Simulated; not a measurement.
# NiO2H2, a composed functional: a self-consistent calculation at fixed positions

Program: an electronic-structure code (development build), plane waves with its own PAW datasets. The cell matches entry 1548811 of the Crystallography Open Database, at 0.973 times its volume per atom.

## Input

Lengths are in Å, energies in eV and positions fractional. Keys for the starting density, mixing and convergence are left out.

```yaml
crystal:
  lattice:
    - [3.09819, 0.0, 0.0]
    - [-1.549095, 2.683113, 0.0]
    - [0.0, 0.0, 4.563856]
  atoms:
    - { symbol: Ni, position: [0.0, 0.0, 0.0], spin: 2.0 }
    - { symbol: O, position: [0.3333, 0.6667, 0.2153] }
    - { symbol: O, position: [0.6667, 0.3333, 0.7847] }
    - { symbol: H, position: [0.3333, 0.6667, 0.4537] }
    - { symbol: H, position: [0.6667, 0.3333, 0.5463] }
kpoints:
  mp_grid: { grid: [4, 4, 2], shift: [0, 0, 0] }
magnetization:
  spin_polarized: true
scf:
  occupations: { method: fermi_dirac, width: 0.0448 }
hamiltonian:
  pseudopotentials: { kind: paw }
  xc: { exchange: pbe, correlation: pbe, exx: { coeff: 0.449 } }
basis:
  ecutwfc: 420
```

## Result

The hybrid ran on the mesh above. Its free energy and density were then corrected to a 7×7×4 mesh, by adding the change that a PBE run showed between the two meshes.

- Free energy: -7004.7809 eV per cell, -1400.9562 eV per atom (its zero depends on the PAW datasets)
- Valence electrons: 32
- k-points at the start of the run: 14
- Spin: collinear
- Total spin moment of the cell: about 2.0 μB

Electrons near each atom are the smooth valence density's integral over a sphere (radii in Å: Ni 1.38, O 0.95, H 0.66). The spheres may overlap, only waves up to 11 Å⁻¹ are summed, and the values aren't ionic charges. The spin moments are the program's own, from other spheres that don't overlap.

| Atom | Electrons | Spin moment, μB |
|---|---|---|
| Ni 1 | 17.73 | 1.78 |
| O 2 | 5.86 | 0.06 |
| O 3 | 5.86 | 0.06 |
| H 4 | 0.81 | 0.00 |
| H 5 | 0.81 | 0.00 |

Long-wave Fourier components of the smooth valence density, as its integral over the cell times exp(-iG·r), in electrons:

| h k l | d, Å | Re | Im |
|---|---|---|---|
| 0 0 1 | 4.564 | 16.6 | 0.00 |
| 0 1 0 | 2.683 | 8.14 | 0.00 |
| 1 0 0 | 2.683 | 8.14 | 0.00 |
| 1 -1 0 | 2.683 | 8.13 | 0.00 |
| 0 1 1 | 2.313 | 17.6 | 0.00 |
| 0 1 -1 | 2.313 | 4.91 | 0.00 |
| 1 0 1 | 2.313 | 4.91 | 0.00 |
| 1 0 -1 | 2.313 | 17.6 | 0.00 |
| 1 -1 1 | 2.313 | 17.6 | 0.00 |
| 1 -1 -1 | 2.313 | 4.91 | 0.00 |
| 0 0 2 | 2.282 | 5.53 | 0.00 |
| 0 1 2 | 1.738 | 12.8 | 0.00 |
| 0 1 -2 | 1.738 | 9.82 | 0.00 |
| 1 0 2 | 1.738 | 9.82 | 0.00 |

This state isn't known to be the ground state.
